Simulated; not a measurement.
# Sc8B16, r2SCAN: a self-consistent calculation at fixed positions

Program: an electronic-structure code (development build), plane waves with its own PAW datasets. The cell is a slab in vacuum. It was generated, and needn't be a real material.

## Input

Lengths are in Å, energies in eV and positions fractional. Keys for the starting density, mixing and convergence are left out.

```yaml
crystal:
  lattice:
    - [3.180016, 0.0, 0.0]
    - [0.004236, -3.567136, 0.0]
    - [0.0, 0.0, 38.08304186]
  atoms:
    - { symbol: Sc, position: [0.108871, 0.954166, 0.22319646] }
    - { symbol: Sc, position: [0.610025, 0.029586, 0.30169357] }
    - { symbol: Sc, position: [0.090206, 0.014092, 0.36689449] }
    - { symbol: Sc, position: [0.587389, 0.999205, 0.44365072] }
    - { symbol: Sc, position: [0.107082, 0.033838, 0.51364547] }
    - { symbol: Sc, position: [0.635417, 0.050629, 0.58931182] }
    - { symbol: Sc, position: [0.143415, 0.984611, 0.66185481] }
    - { symbol: Sc, position: [0.619733, 0.056969, 0.72643764] }
    - { symbol: B, position: [0.477715, 0.444724, 0.25348457] }
    - { symbol: B, position: [0.093498, 0.484621, 0.31050132] }
    - { symbol: B, position: [0.588361, 0.481079, 0.3953384] }
    - { symbol: B, position: [0.051075, 0.563602, 0.46600153] }
    - { symbol: B, position: [0.579299, 0.521535, 0.53631904] }
    - { symbol: B, position: [0.088788, 0.534311, 0.60693828] }
    - { symbol: B, position: [0.63915, 0.515338, 0.68177625] }
    - { symbol: B, position: [0.078347, 0.448079, 0.75414369] }
    - { symbol: B, position: [0.03092, 0.486796, 0.27246608] }
    - { symbol: B, position: [0.593083, 0.471056, 0.34560613] }
    - { symbol: B, position: [0.104336, 0.436189, 0.42196737] }
    - { symbol: B, position: [0.629128, 0.509348, 0.48882505] }
    - { symbol: B, position: [0.101863, 0.507491, 0.56223026] }
    - { symbol: B, position: [0.56568, 0.446323, 0.62871215] }
    - { symbol: B, position: [0.149962, 0.472984, 0.70276562] }
    - { symbol: B, position: [0.637945, 0.537199, 0.77680354] }
kpoints:
  mp_grid: { grid: [6, 5, 1], shift: [0.0, 0.5, 0.0] }
magnetization:
  spin_polarized: false
scf:
  occupations: { method: cold, width: 0.138 }
  lower_state_search: "off"
hamiltonian:
  pseudopotentials: { kind: paw }
  xc: r2scan
efield:
  axis: 3
  dipole_correction: true
  amplitude: -0.006
basis:
  ecutwfc: 500
```

## Result

- Free energy: -19638.8042 eV per cell, -818.2835 eV per atom (its zero depends on the PAW datasets)
- Energy extrapolated to zero smearing: -19638.8003 eV per cell
- Valence electrons: 136
- k-points at the start of the run: 16
- Spin: not polarised

Electrons near each atom are the smooth valence density's integral over a sphere (radii in Å: Sc 1.40, B 1.15). The spheres may overlap, only waves up to 11 Å⁻¹ are summed, and the values aren't ionic charges.

| Atom | Electrons |
|---|---|
| Sc 1 | 9.47 |
| Sc 2 | 10.06 |
| Sc 3 | 9.76 |
| Sc 4 | 9.94 |
| Sc 5 | 9.82 |
| Sc 6 | 10.00 |
| Sc 7 | 9.90 |
| Sc 8 | 9.94 |
| B 9 | 3.06 |
| B 10 | 3.34 |
| B 11 | 2.97 |
| B 12 | 3.34 |
| B 13 | 3.07 |
| B 14 | 3.27 |
| B 15 | 3.16 |
| B 16 | 2.98 |
| B 17 | 3.63 |
| B 18 | 2.94 |
| B 19 | 3.11 |
| B 20 | 3.26 |
| B 21 | 3.16 |
| B 22 | 3.12 |
| B 23 | 3.22 |
| B 24 | 2.53 |

Long-wave Fourier components of the smooth valence density, as its integral over the cell times exp(-iG·r), in electrons:

| h k l | d, Å | Re | Im |
|---|---|---|---|
| 0 0 1 | 38.083 | -72.6 | -4.11 |
| 0 0 2 | 19.041 | -17.3 | -2.90 |
| 0 0 3 | 12.694 | 19.1 | 3.50 |
| 0 0 4 | 9.521 | 14.2 | 4.75 |
| 0 0 5 | 7.617 | -8.02 | -2.19 |
| 0 0 6 | 6.347 | -6.52 | -4.22 |
| 0 0 7 | 5.440 | 0.02 | -3.52 |
| 0 0 8 | 4.760 | 1.89 | 9.55 |
| 0 0 9 | 4.231 | 3.46 | 0.66 |
| 0 0 10 | 3.808 | 2.11 | -5.11 |
| 0 1 0 | 3.567 | 29.0 | -7.40 |
| 0 1 1 | 3.552 | -13.2 | -0.32 |
| 0 1 -1 | 3.552 | -18.1 | 9.97 |
| 0 1 2 | 3.506 | -3.33 | -1.00 |

This state isn't known to be the ground state.
